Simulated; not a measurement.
# Br2K4Be, a composed functional: a self-consistent calculation at fixed positions

Program: an electronic-structure code (development build), plane waves with its own PAW datasets. The cell is a known structure type with other elements put in, at an estimated volume. It was generated, and needn't be a real material.

## Input

Lengths are in Å, energies in eV and positions fractional. Keys for the starting density, mixing and convergence are left out.

```yaml
crystal:
  lattice:
    - [5.827467, 0.0, 0.0]
    - [-2.913734, 5.046735, 0.0]
    - [0.0, -3.364486, 8.736331]
  atoms:
    - { symbol: Br, position: [0.07885, 0.1577, 0.23655] }
    - { symbol: Br, position: [0.92115, 0.8423, 0.76345] }
    - { symbol: K, position: [0.37662, 0.75324, 0.12986] }
    - { symbol: K, position: [0.62338, 0.24676, 0.87014] }
    - { symbol: K, position: [0.20862, 0.41724, 0.62586] }
    - { symbol: K, position: [0.79138, 0.58276, 0.37414] }
    - { symbol: Be, position: [0.0, 0.0, 0.0] }
kpoints:
  mp_grid: { grid: [4, 4, 2], shift: [0.0, 0.5, 0.0] }
magnetization:
  spin_polarized: false
scf:
  occupations: { method: fermi_dirac }
  lower_state_search: "off"
hamiltonian:
  pseudopotentials: { kind: paw }
  xc: { exchange: { rpbe: 0.74, rpw86: 0.26 }, correlation: lda }
total_charge: -1
basis:
  ecutwfc: 420
```

## Result

- Free energy: -12030.7250 eV per cell, -1718.6750 eV per atom (its zero depends on the PAW datasets)
- Energy extrapolated to zero smearing: -12030.6386 eV per cell
- Valence electrons: 53
- k-points at the start of the run: 12
- Spin: not polarised

Electrons near each atom are the smooth valence density's integral over a sphere (radii in Å: Br 1.40, K 1.40, Be 1.31). The spheres may overlap, only waves up to 11 Å⁻¹ are summed, and the values aren't ionic charges.

| Atom | Electrons |
|---|---|
| Br 1 | 6.23 |
| Br 2 | 6.23 |
| K 3 | 7.88 |
| K 4 | 7.88 |
| K 5 | 7.85 |
| K 6 | 7.85 |
| Be 7 | 2.09 |

Long-wave Fourier components of the smooth valence density, as its integral over the cell times exp(-iG·r), in electrons:

| h k l | d, Å | Re | Im |
|---|---|---|---|
| 0 0 1 | 8.736 | 2.57 | 0.00 |
| 0 1 -1 | 4.956 | 3.73 | 0.00 |
| 1 0 0 | 4.956 | 3.73 | 0.00 |
| 1 -1 0 | 4.956 | 3.73 | 0.00 |
| 0 1 0 | 4.710 | -4.63 | 0.00 |
| 1 0 -1 | 4.710 | -4.62 | 0.00 |
| 1 -1 1 | 4.710 | -4.62 | 0.00 |
| 0 0 2 | 4.368 | -8.39 | 0.00 |
| 0 1 -2 | 3.998 | -8.50 | 0.00 |
| 1 0 1 | 3.998 | -8.49 | 0.00 |
| 1 -1 -1 | 3.998 | -8.49 | 0.00 |
| 0 1 1 | 3.636 | 14.4 | 0.00 |
| 1 -1 2 | 3.636 | 14.4 | 0.00 |
| 1 0 -2 | 3.636 | 14.4 | 0.00 |

This state isn't known to be the ground state.
